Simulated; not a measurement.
# Bi4Cd3S9, a composed functional: a self-consistent calculation at fixed positions

Program: an electronic-structure code (development build), plane waves with its own PAW datasets. The cell is a known structure type with other elements put in, at an estimated volume, with no exact symmetry. It was generated, and needn't be a real material.

## Input

Lengths are in Å, energies in eV and positions fractional. Keys for the starting density, mixing and convergence are left out.

```yaml
crystal:
  lattice:
    - [-0.06465044, 3.94987478, -0.0340475]
    - [6.54836588, -2.08096236, -0.04456969]
    - [2.71238378, 0.08484392, -14.9952426]
  atoms:
    - { symbol: Bi, position: [0.77547, 0.546836, 0.87786] }
    - { symbol: Bi, position: [0.320873, 0.505177, 0.122655] }
    - { symbol: Bi, position: [0.372343, 0.668814, 0.582768] }
    - { symbol: Bi, position: [0.693042, 0.299507, 0.434665] }
    - { symbol: Cd, position: [0.044648, 0.06176, 0.69295] }
    - { symbol: Cd, position: [0.011108, 0.897606, 0.307355] }
    - { symbol: Cd, position: [0.922325, 0.011709, 0.996421] }
    - { symbol: S, position: [0.63752, 0.299703, 0.031184] }
    - { symbol: S, position: [0.364615, 0.720987, 0.950319] }
    - { symbol: S, position: [0.0917, 0.198664, 0.836798] }
    - { symbol: S, position: [0.886269, 0.75866, 0.174971] }
    - { symbol: S, position: [0.067707, 0.012143, 0.5136] }
    - { symbol: S, position: [0.724617, 0.432827, 0.602539] }
    - { symbol: S, position: [0.246453, 0.566444, 0.386824] }
    - { symbol: S, position: [0.501364, 0.845267, 0.726512] }
    - { symbol: S, position: [0.658836, 0.198326, 0.255259] }
kpoints:
  mp_grid: { grid: [5, 3, 2], shift: [0.0, 0.0, 0.5] }
magnetization:
  spin_polarized: false
scf:
  occupations: { method: fermi_dirac, width: 0.054 }
  lower_state_search: "off"
hamiltonian:
  pseudopotentials: { kind: paw }
  xc: { exchange: pbe, correlation: pbe }
basis:
  ecutwfc: 420
```

## Result

- Free energy: -82471.1788 eV per cell, -5154.4487 eV per atom (its zero depends on the PAW datasets)
- Energy extrapolated to zero smearing: -82471.1788 eV per cell
- Valence electrons: 174
- k-points at the start of the run: 15
- Spin: not polarised

Electrons near each atom are the smooth valence density's integral over a sphere (radii in Å: Bi 1.40, Cd 1.40, S 1.32). The spheres may overlap, only waves up to 11 Å⁻¹ are summed, and the values aren't ionic charges.

| Atom | Electrons |
|---|---|
| Bi 1 | 12.68 |
| Bi 2 | 12.64 |
| Bi 3 | 12.80 |
| Bi 4 | 12.75 |
| Cd 5 | 18.89 |
| Cd 6 | 18.62 |
| Cd 7 | 18.61 |
| S 8 | 5.33 |
| S 9 | 5.38 |
| S 10 | 5.24 |
| S 11 | 5.33 |
| S 12 | 5.26 |
| S 13 | 5.44 |
| S 14 | 5.38 |
| S 15 | 5.49 |
| S 16 | 5.16 |

Long-wave Fourier components of the smooth valence density, as its integral over the cell times exp(-iG·r), in electrons:

| h k l | d, Å | Re | Im |
|---|---|---|---|
| 0 0 1 | 14.967 | 1.74 | 2.41 |
| 0 0 2 | 7.484 | 7.76 | -1.22 |
| 0 1 0 | 6.398 | 14.2 | 4.98 |
| 0 1 1 | 6.328 | 2.34 | 5.85 |
| 0 1 -1 | 5.521 | -5.33 | -3.07 |
| 0 1 2 | 5.388 | -11.4 | -5.62 |
| 0 0 3 | 4.989 | 26.8 | 5.90 |
| 0 1 -2 | 4.467 | -17.6 | -8.33 |
| 0 1 3 | 4.350 | 22.6 | 2.04 |
| 1 -1 0 | 3.810 | 31.1 | 2.41 |
| 0 0 4 | 3.742 | -1.13 | 3.36 |
| 1 0 0 | 3.736 | 28.8 | 6.68 |
| 1 -1 -1 | 3.728 | 24.4 | 3.15 |
| 1 0 1 | 3.687 | 6.80 | 8.53 |

This state isn't known to be the ground state.
